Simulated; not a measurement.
# Fe2O4Rb2, B3LYP: a self-consistent calculation at fixed positions

Program: an electronic-structure code (development build), plane waves with its own PAW datasets. The cell is a known structure type with other elements put in, then strained and with its atoms displaced. It was generated, and needn't be a real material.

## Input

Lengths are in Å, energies in eV and positions fractional. Keys for the starting density, mixing and convergence are left out.

```yaml
crystal:
  lattice:
    - [6.047483, 0.004979, -0.03806]
    - [-3.019429, 5.205326, -0.050794]
    - [-0.036286, -3.542651, 5.268814]
  atoms:
    - { symbol: Fe, position: [0.334975, 0.716661, 0.100282] }
    - { symbol: Fe, position: [0.655731, 0.253859, 0.882513] }
    - { symbol: O, position: [0.52278, 0.023848, 0.488981] }
    - { symbol: O, position: [0.493099, 0.995089, 0.022936] }
    - { symbol: O, position: [0.014705, 0.526325, 0.01029] }
    - { symbol: O, position: [0.482839, 0.444511, 0.979969] }
    - { symbol: Rb, position: [0.098915, 0.195008, 0.398496] }
    - { symbol: Rb, position: [0.875296, 0.749381, 0.651767] }
kpoints:
  mp_grid: { grid: [2, 3, 2], shift: [0, 0, 0] }
magnetization:
  spin_polarized: false
scf:
  occupations: { method: fermi_dirac }
hamiltonian:
  pseudopotentials: { kind: paw }
  xc: b3lyp
basis:
  ecutwfc: 420
```

## Result

The hybrid ran on the mesh above. Its free energy and density were then corrected to a 4×4×4 mesh, by adding the change that a BLYP run showed between the two meshes.

- Free energy: -17803.6965 eV per cell, -2225.4621 eV per atom (its zero depends on the PAW datasets)
- Valence electrons: 74
- k-points at the start of the run: 8
- Spin: not polarised

Electrons near each atom are the smooth valence density's integral over a sphere (radii in Å: Fe 1.40, O 0.95, Rb 1.40). The spheres may overlap, only waves up to 11 Å⁻¹ are summed, and the values aren't ionic charges.

| Atom | Electrons |
|---|---|
| Fe 1 | 17.04 |
| Fe 2 | 16.24 |
| O 3 | 5.54 |
| O 4 | 5.65 |
| O 5 | 5.90 |
| O 6 | 5.60 |
| Rb 7 | 7.42 |
| Rb 8 | 7.42 |

Long-wave Fourier components of the smooth valence density, as its integral over the cell times exp(-iG·r), in electrons:

| h k l | d, Å | Re | Im |
|---|---|---|---|
| 0 0 1 | 5.221 | 23.5 | 1.77 |
| 0 1 -1 | 4.981 | -23.6 | 3.22 |
| 1 -1 0 | 4.954 | -22.8 | -1.43 |
| 1 0 0 | 4.927 | -16.3 | -0.19 |
| 1 0 -1 | 4.401 | 2.27 | -2.53 |
| 1 -1 1 | 4.352 | -6.19 | 0.74 |
| 0 1 0 | 4.283 | -0.58 | -1.61 |
| 0 1 -2 | 3.171 | -31.1 | -3.95 |
| 1 -1 -1 | 3.130 | -31.6 | -1.18 |
| 1 0 1 | 3.099 | -30.1 | -2.86 |
| 2 -1 0 | 3.024 | 29.6 | -0.51 |
| 1 1 -1 | 3.012 | 28.9 | 4.53 |
| 1 -2 1 | 3.009 | 29.9 | -1.09 |
| 1 0 -2 | 2.717 | 2.85 | -2.46 |

This state isn't known to be the ground state.
